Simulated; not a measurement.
# O8Ge2Zn4, PBEsol: a self-consistent calculation at fixed positions

Program: an electronic-structure code (development build), plane waves with its own PAW datasets. The cell is a slab in vacuum. It was generated, and needn't be a real material.

## Input

Lengths are in Å, energies in eV and positions fractional. Keys for the starting density, mixing and convergence are left out.

```yaml
crystal:
  lattice:
    - [5.617334, 0.0, 0.0]
    - [-1.400986, 5.926205, 0.0]
    - [0.0, 0.0, 20.90162357]
  atoms:
    - { symbol: O, position: [0.187723, 0.176849, 0.53510641] }
    - { symbol: O, position: [0.969165, 0.976679, 0.42166214] }
    - { symbol: O, position: [0.757046, 0.827789, 0.52317366] }
    - { symbol: O, position: [0.231849, 0.782553, 0.50940858] }
    - { symbol: O, position: [0.49914, 0.126273, 0.40666697] }
    - { symbol: O, position: [0.701403, 0.302318, 0.51463231] }
    - { symbol: O, position: [0.895967, 0.462353, 0.41795908] }
    - { symbol: O, position: [0.457286, 0.492931, 0.43735365] }
    - { symbol: Ge, position: [0.025787, 0.942131, 0.49662592] }
    - { symbol: Ge, position: [0.640989, 0.349971, 0.44100477] }
    - { symbol: Zn, position: [0.529831, 0.063441, 0.56502748] }
    - { symbol: Zn, position: [0.53226, 0.819532, 0.42673606] }
    - { symbol: Zn, position: [0.704922, 0.592668, 0.59333303] }
    - { symbol: Zn, position: [0.15691, 0.47224, 0.51315079] }
kpoints:
  mp_grid: { grid: [4, 3, 1], shift: [0.5, 0.0, 0.0] }
magnetization:
  spin_polarized: false
scf:
  occupations: { method: methfessel_paxton, width: 0.0846 }
  lower_state_search: "off"
hamiltonian:
  pseudopotentials: { kind: paw }
  xc: pbesol
efield:
  axis: 3
  dipole_correction: true
  amplitude: 0.244
basis:
  ecutwfc: 420
```

## Result

- Free energy: -26103.6918 eV per cell, -1864.5494 eV per atom (its zero depends on the PAW datasets)
- Energy extrapolated to zero smearing: -26103.6919 eV per cell
- Valence electrons: 124
- k-points at the start of the run: 6
- Spin: not polarised

Electrons near each atom are the smooth valence density's integral over a sphere (radii in Å: O 0.95, Ge 1.40, Zn 1.40). The spheres may overlap, only waves up to 11 Å⁻¹ are summed, and the values aren't ionic charges.

| Atom | Electrons |
|---|---|
| O 1 | 5.76 |
| O 2 | 5.65 |
| O 3 | 5.82 |
| O 4 | 5.79 |
| O 5 | 5.80 |
| O 6 | 5.84 |
| O 7 | 5.81 |
| O 8 | 6.00 |
| Ge 9 | 16.44 |
| Ge 10 | 18.37 |
| Zn 11 | 11.20 |
| Zn 12 | 11.29 |
| Zn 13 | 10.94 |
| Zn 14 | 11.61 |

Long-wave Fourier components of the smooth valence density, as the integral over the cell of the density times exp(-iG·r), in electrons:

| h k l | d, Å | Re | Im |
|---|---|---|---|
| 0 0 1 | 20.902 | -115 | -6.83 |
| 0 0 2 | 10.451 | 89.1 | 11.7 |
| 0 0 3 | 6.967 | -55.3 | -13.1 |
| 0 1 0 | 5.926 | 1.99 | -0.95 |
| 0 1 1 | 5.702 | -5.22 | 0.33 |
| 0 1 -1 | 5.702 | 0.30 | 1.67 |
| 1 0 0 | 5.467 | -12.9 | 15.8 |
| 1 0 1 | 5.289 | 10.3 | -10.2 |
| 1 0 -1 | 5.289 | 9.58 | -15.2 |
| 0 0 4 | 5.225 | 22.0 | 10.5 |
| 0 1 2 | 5.155 | 7.77 | -1.10 |
| 0 1 -2 | 5.155 | -0.56 | -0.98 |
| 1 0 2 | 4.844 | -3.46 | -0.28 |
| 1 0 -2 | 4.844 | -0.39 | 9.00 |

This state isn't known to be the ground state.
